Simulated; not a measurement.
# PtF6Zn, PBE: a self-consistent calculation at fixed positions

Program: an electronic-structure code (development build), plane waves with its own PAW datasets. The cell is strained, with displaced atoms. It was generated, and needn't be a real material.

## Input

Lengths are in Å, energies in eV and positions fractional. Keys for the starting density, mixing and convergence are left out.

```yaml
crystal:
  lattice:
    - [2.410524, 4.360432, -0.075485]
    - [-2.507937, 4.416674, -0.007644]
    - [-0.030284, -2.970098, 4.589223]
  atoms:
    - { symbol: Pt, position: [0.999357, 0.007816, 0.999677] }
    - { symbol: F, position: [0.253525, 0.617911, 0.719562] }
    - { symbol: F, position: [0.856185, 0.229775, 0.743354] }
    - { symbol: F, position: [0.634761, 0.86871, 0.753866] }
    - { symbol: F, position: [0.771282, 0.351113, 0.236742] }
    - { symbol: F, position: [0.157262, 0.751083, 0.258314] }
    - { symbol: F, position: [0.346621, 0.127762, 0.256073] }
    - { symbol: Zn, position: [0.502695, 0.518042, 0.50828] }
kpoints:
  mp_grid: { grid: [5, 4, 4], shift: [0.5, 0.5, 0.0] }
magnetization:
  spin_polarized: false
scf:
  occupations: { method: fermi_dirac }
  lower_state_search: "off"
hamiltonian:
  pseudopotentials: { kind: paw }
  xc: pbe
basis:
  ecutwfc: 420
```

## Result

- Free energy: -20687.6899 eV per cell, -2585.9612 eV per atom (its zero depends on the PAW datasets)
- Energy extrapolated to zero smearing: -20687.6899 eV per cell
- Valence electrons: 72
- k-points at the start of the run: 40
- Spin: not polarised

Electrons near each atom are the smooth valence density's integral over a sphere (radii in Å: Pt 1.40, F 0.96, Zn 1.40). The spheres may overlap, only waves up to 11 Å⁻¹ are summed, and the values aren't ionic charges.

| Atom | Electrons |
|---|---|
| Pt 1 | 18.13 |
| F 2 | 6.74 |
| F 3 | 6.81 |
| F 4 | 6.79 |
| F 5 | 6.82 |
| F 6 | 6.78 |
| F 7 | 6.83 |
| Zn 8 | 12.38 |

Long-wave Fourier components of the smooth valence density, as the integral over the cell of the density times exp(-iG·r), in electrons:

| h k l | d, Å | Re | Im |
|---|---|---|---|
| 0 0 1 | 4.560 | 2.65 | 0.49 |
| 1 1 -1 | 4.202 | 6.12 | -0.91 |
| 0 1 0 | 4.147 | 4.77 | -0.16 |
| 1 0 0 | 4.018 | 3.80 | -0.65 |
| 1 0 -1 | 3.664 | 28.4 | 3.41 |
| 1 1 0 | 3.660 | 27.8 | -2.18 |
| 0 1 -1 | 3.635 | 27.1 | -1.95 |
| 1 1 -2 | 2.723 | 11.8 | 2.45 |
| 0 1 1 | 2.704 | 13.0 | -2.75 |
| 1 0 1 | 2.621 | 10.7 | 0.31 |
| 1 2 -1 | 2.539 | 2.62 | -3.76 |
| 2 1 -1 | 2.489 | 4.73 | -1.14 |
| 1 -1 0 | 2.458 | 2.79 | 3.33 |
| 1 0 -2 | 2.336 | 0.87 | 0.04 |

This state isn't known to be the ground state.
